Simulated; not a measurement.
# Cl6Ga2, PBE with spin-orbit coupling: a self-consistent calculation at fixed positions

Program: an electronic-structure code (development build), plane waves with its own PAW datasets. The cell is strained, with displaced atoms. It was generated, and needn't be a real material.

## Input

Lengths are in Å, energies in eV and positions fractional. Keys for the starting density, mixing and convergence are left out.

```yaml
crystal:
  lattice:
    - [0.132625, 6.711856, 0.016659]
    - [6.005556, -3.240348, 0.003964]
    - [-1.836989, 3.306008, -5.641562]
  atoms:
    - { symbol: Cl, position: [0.735107, 0.990362, 0.005222] }
    - { symbol: Cl, position: [0.264319, 0.997915, 0.99505] }
    - { symbol: Cl, position: [0.299265, 0.175287, 0.561056] }
    - { symbol: Cl, position: [0.687595, 0.814044, 0.434553] }
    - { symbol: Cl, position: [0.178223, 0.544687, 0.201856] }
    - { symbol: Cl, position: [0.809933, 0.443447, 0.816554] }
    - { symbol: Ga, position: [0.340352, 0.914946, 0.233593] }
    - { symbol: Ga, position: [0.653115, 0.089941, 0.766955] }
kpoints:
  mp_grid: { grid: [3, 3, 3], shift: [0.0, 0.0, 0.0] }
magnetization:
  noncollinear: true
  spin_orbit: true
scf:
  occupations: { method: fermi_dirac }
hamiltonian:
  pseudopotentials: { kind: paw_fr }
  xc: pbe
basis:
  ecutwfc: 420
```

## Result

- Free energy: -14051.8431 eV per cell, -1756.4804 eV per atom (its zero depends on the PAW datasets)
- Energy extrapolated to zero smearing: -14051.8431 eV per cell
- Valence electrons: 68
- k-points at the start of the run: 14
- Spin: spinor wavefunctions, with every site's spin moment under 0.01 μB

Electrons near each atom are the smooth valence density's integral over a sphere (radii in Å: Cl 1.28, Ga 1.40). The spheres may overlap, only waves up to 11 Å⁻¹ are summed, and the values aren't ionic charges.

| Atom | Electrons |
|---|---|
| Cl 1 | 6.24 |
| Cl 2 | 6.27 |
| Cl 3 | 6.28 |
| Cl 4 | 6.23 |
| Cl 5 | 6.20 |
| Cl 6 | 6.27 |
| Ga 7 | 12.43 |
| Ga 8 | 12.44 |

Long-wave Fourier components of the smooth valence density, as its integral over the cell times exp(-iG·r), in electrons:

| h k l | d, Å | Re | Im |
|---|---|---|---|
| 0 1 0 | 5.747 | 24.5 | -0.10 |
| 0 0 1 | 5.646 | 7.13 | -0.43 |
| 1 0 0 | 5.621 | -12.9 | -0.24 |
| 1 -1 1 | 5.445 | -10.9 | -0.72 |
| 1 0 1 | 4.892 | -20.3 | 0.20 |
| 0 1 -1 | 4.887 | -13.4 | -0.31 |
| 1 -1 0 | 4.802 | -20.0 | -0.57 |
| 1 1 0 | 3.525 | -10.9 | -0.72 |
| 0 1 1 | 3.505 | 19.3 | 0.06 |
| 1 0 -1 | 3.445 | 21.5 | 1.11 |
| 1 -2 1 | 3.406 | -9.30 | 0.22 |
| 1 -1 2 | 3.393 | 23.1 | -0.43 |
| 2 -1 1 | 3.354 | 26.9 | 1.65 |
| 1 1 1 | 3.010 | -5.36 | 0.64 |

This state isn't known to be the ground state.
